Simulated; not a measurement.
# BaO3, a composed functional: a self-consistent calculation at fixed positions

Program: an electronic-structure code (development build), plane waves with its own PAW datasets. The cell is a crystal's, with a point defect. It was generated, and needn't be a real material.

## Input

Lengths are in Å, energies in eV and positions fractional. Keys for the starting density, mixing and convergence are left out.

```yaml
crystal:
  lattice:
    - [4.210617, 0.046521, -0.004967]
    - [0.046521, 4.355645, 0.002139]
    - [-0.004967, 0.002139, 4.344519]
  atoms:
    - { symbol: Ba, position: [0.966997, 0.989853, 0.998731] }
    - { symbol: O, position: [0.548411, 0.556253, 0.967903] }
    - { symbol: O, position: [0.992939, 0.455952, 0.504499] }
    - { symbol: O, position: [0.50335, 0.922554, 0.487408] }
kpoints:
  mp_grid: { grid: [3, 3, 3], shift: [0, 0, 0] }
magnetization:
  spin_polarized: false
scf:
  occupations: { method: fermi_dirac }
hamiltonian:
  pseudopotentials: { kind: paw }
  xc:
    exchange: pbe
    correlation: pbe
    exx: { coeff: 0.497, omega: 0.303 }
basis:
  ecutwfc: 420
```

## Result

The hybrid ran on the mesh above. Its free energy and density were then corrected to a 4×4×4 mesh, by adding the change that a PBE run showed between the two meshes.

- Free energy: -7649.0566 eV per cell, -1912.2641 eV per atom (its zero depends on the PAW datasets)
- Valence electrons: 28
- k-points at the start of the run: 14
- Spin: not polarised

Electrons near each atom are the smooth valence density's integral over a sphere (radii in Å: Ba 1.40, O 0.95). The spheres may overlap, only waves up to 11 Å⁻¹ are summed, and the values aren't ionic charges.

| Atom | Electrons |
|---|---|
| Ba 1 | 7.29 |
| O 2 | 5.26 |
| O 3 | 5.21 |
| O 4 | 5.26 |

Long-wave Fourier components of the smooth valence density, as its integral over the cell times exp(-iG·r), in electrons:

| h k l | d, Å | Re | Im |
|---|---|---|---|
| 0 1 0 | 4.355 | 0.43 | 3.28 |
| 0 0 1 | 4.345 | 0.42 | 0.89 |
| 1 0 0 | 4.210 | 0.48 | 3.05 |
| 0 1 1 | 3.077 | -0.32 | -0.40 |
| 0 1 -1 | 3.074 | -0.31 | 2.08 |
| 1 1 0 | 3.060 | -1.19 | -5.12 |
| 1 0 -1 | 3.027 | -0.58 | 2.11 |
| 1 0 1 | 3.020 | -0.97 | 1.34 |
| 1 -1 0 | 2.994 | -0.54 | 3.90 |
| 1 1 -1 | 2.503 | 11.7 | 0.38 |
| 1 1 1 | 2.501 | 12.2 | 1.89 |
| 1 -1 -1 | 2.468 | 12.7 | -3.06 |
| 1 -1 1 | 2.463 | 12.8 | -1.28 |
| 0 2 0 | 2.177 | 8.33 | 2.63 |

This state isn't known to be the ground state.
